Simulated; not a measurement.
# Li12Br4O4, r2SCAN: a self-consistent calculation at fixed positions

Program: an electronic-structure code (development build), plane waves with its own PAW datasets. The cell is strained, with displaced atoms. It was generated, and needn't be a real material.

## Input

Lengths are in Å, energies in eV and positions fractional. Keys for the starting density, mixing and convergence are left out.

```yaml
crystal:
  lattice:
    - [8.130495, 4.055069, -0.055804]
    - [-0.051609, 8.213357, 0.017799]
    - [-0.032352, 0.0089, 4.087059]
  atoms:
    - { symbol: Li, position: [0.267367, 0.367927, 0.969489] }
    - { symbol: Li, position: [0.242713, 0.886549, 0.011116] }
    - { symbol: Li, position: [0.75997, 0.122262, 0.020493] }
    - { symbol: Li, position: [0.750324, 0.624602, 0.001353] }
    - { symbol: Li, position: [0.000745, 0.236338, 0.025721] }
    - { symbol: Li, position: [0.991224, 0.756318, 0.030225] }
    - { symbol: Li, position: [0.497119, 0.005529, 0.015605] }
    - { symbol: Li, position: [0.52193, 0.498762, 0.994724] }
    - { symbol: Li, position: [0.000451, 0.995289, 0.497316] }
    - { symbol: Li, position: [0.008168, 0.505918, 0.49174] }
    - { symbol: Li, position: [0.489782, 0.248168, 0.494848] }
    - { symbol: Li, position: [0.491636, 0.762659, 0.496179] }
    - { symbol: Br, position: [0.238759, 0.147277, 0.475133] }
    - { symbol: Br, position: [0.237878, 0.633021, 0.50305] }
    - { symbol: Br, position: [0.749308, 0.383655, 0.49661] }
    - { symbol: Br, position: [0.748228, 0.881011, 0.491562] }
    - { symbol: O, position: [0.008398, 0.996654, 0.012411] }
    - { symbol: O, position: [0.017101, 0.501331, 0.999873] }
    - { symbol: O, position: [0.51347, 0.239748, 0.988945] }
    - { symbol: O, position: [0.50301, 0.757918, 0.982659] }
kpoints:
  mp_grid: { grid: [3, 3, 5], shift: [0.0, 0.5, 0.0] }
magnetization:
  spin_polarized: false
scf:
  occupations: { method: fermi_dirac }
  lower_state_search: "off"
hamiltonian:
  pseudopotentials: { kind: paw }
  xc: r2scan
basis:
  ecutwfc: 500
```

## Result

- Free energy: -15933.0552 eV per cell, -796.6528 eV per atom (its zero depends on the PAW datasets)
- Energy extrapolated to zero smearing: -15933.0552 eV per cell
- Valence electrons: 88
- k-points at the start of the run: 23
- Spin: not polarised

Electrons near each atom are the smooth valence density's integral over a sphere (radii in Å: Li 1.40, Br 1.40, O 0.95). The spheres may overlap, only waves up to 11 Å⁻¹ are summed, and the values aren't ionic charges.

| Atom | Electrons |
|---|---|
| Li 1 | 3.00 |
| Li 2 | 3.04 |
| Li 3 | 3.00 |
| Li 4 | 2.86 |
| Li 5 | 2.97 |
| Li 6 | 3.01 |
| Li 7 | 3.03 |
| Li 8 | 2.82 |
| Li 9 | 2.96 |
| Li 10 | 2.98 |
| Li 11 | 2.93 |
| Li 12 | 2.92 |
| Br 13 | 6.17 |
| Br 14 | 6.16 |
| Br 15 | 6.16 |
| Br 16 | 6.17 |
| O 17 | 5.70 |
| O 18 | 5.65 |
| O 19 | 5.67 |
| O 20 | 5.66 |

Long-wave Fourier components of the smooth valence density, as the integral over the cell of the density times exp(-iG·r), in electrons:

| h k l | d, Å | Re | Im |
|---|---|---|---|
| 1 0 0 | 8.155 | 0.86 | -0.32 |
| 0 1 0 | 7.373 | 0.95 | -0.19 |
| 1 1 0 | 7.299 | -0.75 | 0.88 |
| 1 -1 0 | 4.560 | -0.03 | -0.29 |
| 2 1 0 | 4.507 | 1.24 | 1.82 |
| 1 2 0 | 4.106 | 12.8 | 0.22 |
| 0 0 1 | 4.087 | 12.7 | -1.59 |
| 2 0 0 | 4.077 | 12.6 | -3.80 |
| 0 2 0 | 3.686 | -0.45 | 0.00 |
| 1 0 -1 | 3.677 | -0.75 | 2.42 |
| 2 2 0 | 3.649 | -0.58 | -2.03 |
| 1 0 1 | 3.631 | -0.30 | -1.69 |
| 0 1 1 | 3.591 | 0.77 | -1.71 |
| 1 1 -1 | 3.571 | 0.78 | -0.20 |

This state isn't known to be the ground state.
